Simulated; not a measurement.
# B4Pd8, PBE: a self-consistent calculation at fixed positions

Program: an electronic-structure code (development build), plane waves with its own PAW datasets. The cell is disordered. It was generated, and needn't be a real material.

## Input

Lengths are in Å, energies in eV and positions fractional. Keys for the starting density, mixing and convergence are left out.

```yaml
crystal:
  lattice:
    - [4.688465, -0.606057, -0.299719]
    - [0.417226, 6.219344, 0.442603]
    - [0.487263, -0.320526, 5.395718]
  atoms:
    - { symbol: B, position: [0.455713, 0.117023, 0.225323] }
    - { symbol: B, position: [0.23708, 0.778187, 0.9704] }
    - { symbol: B, position: [0.456405, 0.109041, 0.875593] }
    - { symbol: B, position: [0.003224, 0.80317, 0.29114] }
    - { symbol: Pd, position: [0.953727, 0.071606, 0.781272] }
    - { symbol: Pd, position: [0.683761, 0.424404, 0.024687] }
    - { symbol: Pd, position: [0.262884, 0.519727, 0.308823] }
    - { symbol: Pd, position: [0.987235, 0.156194, 0.244616] }
    - { symbol: Pd, position: [0.814704, 0.684449, 0.656843] }
    - { symbol: Pd, position: [0.364799, 0.883277, 0.565163] }
    - { symbol: Pd, position: [0.618106, 0.305451, 0.545025] }
    - { symbol: Pd, position: [0.207254, 0.449048, 0.808256] }
kpoints:
  mp_grid: { grid: [4, 3, 4], shift: [0.5, 0.5, 0.0] }
magnetization:
  spin_polarized: false
scf:
  occupations: { method: fermi_dirac }
  lower_state_search: "off"
hamiltonian:
  pseudopotentials: { kind: paw }
  xc: pbe
basis:
  ecutwfc: 420
```

## Result

- Free energy: -56402.2065 eV per cell, -4700.1839 eV per atom (its zero depends on the PAW datasets)
- Energy extrapolated to zero smearing: -56402.1046 eV per cell
- Valence electrons: 156
- k-points at the start of the run: 24
- Spin: not polarised

Electrons near each atom are the smooth valence density's integral over a sphere (radii in Å: B 1.15, Pd 1.40). The spheres may overlap, only waves up to 11 Å⁻¹ are summed, and the values aren't ionic charges.

| Atom | Electrons |
|---|---|
| B 1 | 2.63 |
| B 2 | 2.43 |
| B 3 | 2.69 |
| B 4 | 2.56 |
| Pd 5 | 17.47 |
| Pd 6 | 17.48 |
| Pd 7 | 17.45 |
| Pd 8 | 17.50 |
| Pd 9 | 17.46 |
| Pd 10 | 17.48 |
| Pd 11 | 17.61 |
| Pd 12 | 17.51 |

Long-wave Fourier components of the smooth valence density, as its integral over the cell times exp(-iG·r), in electrons:

| h k l | d, Å | Re | Im |
|---|---|---|---|
| 0 1 0 | 6.234 | -17.2 | -18.9 |
| 0 0 1 | 5.423 | -15.3 | 18.4 |
| 1 0 0 | 4.724 | 9.15 | -0.83 |
| 0 1 1 | 4.133 | -20.6 | -8.65 |
| 0 1 -1 | 4.052 | 0.94 | -17.2 |
| 1 -1 0 | 3.892 | 3.48 | 5.55 |
| 1 1 0 | 3.650 | 24.8 | -1.12 |
| 1 0 1 | 3.625 | 2.32 | 6.13 |
| 1 0 -1 | 3.502 | 21.3 | 3.26 |
| 1 -1 1 | 3.186 | 20.6 | 10.3 |
| 1 -1 -1 | 3.138 | 0.29 | 1.56 |
| 0 2 0 | 3.117 | 13.1 | 2.83 |
| 1 1 1 | 3.084 | 2.59 | -15.5 |
| 1 1 -1 | 2.976 | 7.08 | 9.19 |

This state isn't known to be the ground state.
